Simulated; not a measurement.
# Cu2Te2, a composed functional: a self-consistent calculation at fixed positions

Program: an electronic-structure code (development build), plane waves with its own PAW datasets. The cell is strained, with displaced atoms. It was generated, and needn't be a real material.

## Input

Lengths are in Å, energies in eV and positions fractional. Keys for the starting density, mixing and convergence are left out.

```yaml
crystal:
  lattice:
    - [3.071075, 0.017099, -0.015602]
    - [0.022174, 4.026597, 0.047897]
    - [-0.034526, 0.081734, 6.822851]
  atoms:
    - { symbol: Cu, position: [0.008292, 0.512839, 0.462918], spin: 1.0 }
    - { symbol: Cu, position: [0.471674, 0.983935, 0.518959], spin: 1.0 }
    - { symbol: Te, position: [0.005525, 0.984937, 0.185006] }
    - { symbol: Te, position: [0.449374, 0.484364, 0.758565] }
kpoints:
  mp_grid: { grid: [6, 5, 3], shift: [0, 0, 0] }
magnetization:
  spin_polarized: true
scf:
  occupations: { method: fermi_dirac, width: 0.0138 }
hamiltonian:
  pseudopotentials: { kind: paw }
  xc: { exchange: pbe, correlation: pbe, exx: { coeff: 0.427 } }
basis:
  ecutwfc: 420
```

## Result

- Free energy: -27219.9075 eV per cell, -6804.9769 eV per atom (its zero depends on the PAW datasets)
- Energy extrapolated to zero smearing: -27219.9075 eV per cell
- Valence electrons: 70
- k-points at the start of the run: 46
- Spin: collinear, with every site's spin moment under 0.01 μB

Electrons near each atom are the smooth valence density's integral over a sphere (radii in Å: Cu 1.40, Te 1.40). The spheres may overlap, only waves up to 11 Å⁻¹ are summed, and the values aren't ionic charges.

| Atom | Electrons |
|---|---|
| Cu 1 | 18.80 |
| Cu 2 | 18.74 |
| Te 3 | 14.07 |
| Te 4 | 14.20 |

Long-wave Fourier components of the smooth valence density, as its integral over the cell times exp(-iG·r), in electrons:

| h k l | d, Å | Re | Im |
|---|---|---|---|
| 0 0 1 | 6.821 | -28.8 | -0.87 |
| 0 1 0 | 4.026 | -0.04 | 2.92 |
| 0 1 1 | 3.504 | 5.34 | -17.1 |
| 0 1 -1 | 3.431 | 1.23 | 11.9 |
| 0 0 2 | 3.411 | 11.4 | -3.19 |
| 1 0 0 | 3.071 | 0.68 | -6.77 |
| 1 0 -1 | 2.811 | 0.53 | 24.6 |
| 1 0 1 | 2.789 | 5.74 | -18.4 |
| 0 1 2 | 2.634 | 4.04 | -13.5 |
| 0 1 -2 | 2.572 | 3.04 | 18.5 |
| 1 1 0 | 2.455 | -11.0 | 1.71 |
| 1 -1 0 | 2.428 | -11.2 | -0.70 |
| 1 1 1 | 2.314 | 26.0 | 3.59 |
| 1 1 -1 | 2.305 | 29.3 | 0.73 |

This state isn't known to be the ground state.
